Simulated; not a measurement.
# Sr4H8, LDA: a self-consistent calculation at fixed positions

Program: an electronic-structure code (development build), plane waves with its own PAW datasets. The cell is a known structure type with other elements put in, at an estimated volume. It was generated, and needn't be a real material.

## Input

Lengths are in Å, energies in eV and positions fractional. Keys for the starting density, mixing and convergence are left out.

```yaml
crystal:
  lattice:
    - [6.20763, 0.0, 0.0]
    - [0.0, 3.745833, 0.0]
    - [0.0, 0.0, 7.106081]
  atoms:
    - { symbol: Sr, position: [0.26043, 0.25, 0.39014] }
    - { symbol: Sr, position: [0.23957, 0.75, 0.89014] }
    - { symbol: Sr, position: [0.76043, 0.25, 0.10986] }
    - { symbol: Sr, position: [0.73957, 0.75, 0.60986] }
    - { symbol: H, position: [0.138, 0.25, 0.072] }
    - { symbol: H, position: [0.362, 0.75, 0.572] }
    - { symbol: H, position: [0.638, 0.25, 0.428] }
    - { symbol: H, position: [0.862, 0.75, 0.928] }
    - { symbol: H, position: [0.029, 0.25, 0.672] }
    - { symbol: H, position: [0.471, 0.75, 0.172] }
    - { symbol: H, position: [0.529, 0.25, 0.828] }
    - { symbol: H, position: [0.971, 0.75, 0.328] }
kpoints:
  mp_grid: { grid: [3, 5, 3], shift: [0.5, 0.0, 0.0] }
magnetization:
  spin_polarized: false
scf:
  occupations: { method: fermi_dirac }
  lower_state_search: "off"
hamiltonian:
  pseudopotentials: { kind: paw }
  xc: lda
basis:
  ecutwfc: 420
```

## Result

- Free energy: -13909.5543 eV per cell, -1159.1295 eV per atom (its zero depends on the PAW datasets)
- Energy extrapolated to zero smearing: -13909.5543 eV per cell
- Valence electrons: 48
- k-points at the start of the run: 12
- Spin: not polarised

Electrons near each atom are the smooth valence density's integral over a sphere (radii in Å: Sr 1.40, H 0.66). The spheres may overlap, only waves up to 11 Å⁻¹ are summed, and the values aren't ionic charges.

| Atom | Electrons |
|---|---|
| Sr 1 | 8.10 |
| Sr 2 | 8.10 |
| Sr 3 | 8.10 |
| Sr 4 | 8.10 |
| H 5 | 0.66 |
| H 6 | 0.66 |
| H 7 | 0.66 |
| H 8 | 0.66 |
| H 9 | 0.61 |
| H 10 | 0.61 |
| H 11 | 0.61 |
| H 12 | 0.61 |

Long-wave Fourier components of the smooth valence density, as its integral over the cell times exp(-iG·r), in electrons:

| h k l | d, Å | Re | Im |
|---|---|---|---|
| 1 0 1 | 4.675 | 1.93 | 0.00 |
| 1 0 -1 | 4.675 | 1.93 | 0.00 |
| 0 0 2 | 3.553 | 4.55 | 0.00 |
| 0 1 1 | 3.314 | -11.8 | 0.00 |
| 0 1 -1 | 3.314 | 11.8 | 0.00 |
| 2 0 0 | 3.104 | -16.8 | 0.00 |
| 1 0 2 | 3.084 | 16.4 | 0.00 |
| 1 0 -2 | 3.084 | -16.4 | 0.00 |
| 1 1 1 | 2.923 | 12.0 | 0.00 |
| 1 1 -1 | 2.923 | 12.0 | 0.00 |
| 1 -1 1 | 2.923 | -12.0 | 0.00 |
| 1 -1 -1 | 2.923 | -12.0 | 0.00 |
| 2 0 1 | 2.844 | 1.01 | 0.00 |
| 2 0 -1 | 2.844 | -1.01 | 0.00 |

This state isn't known to be the ground state.
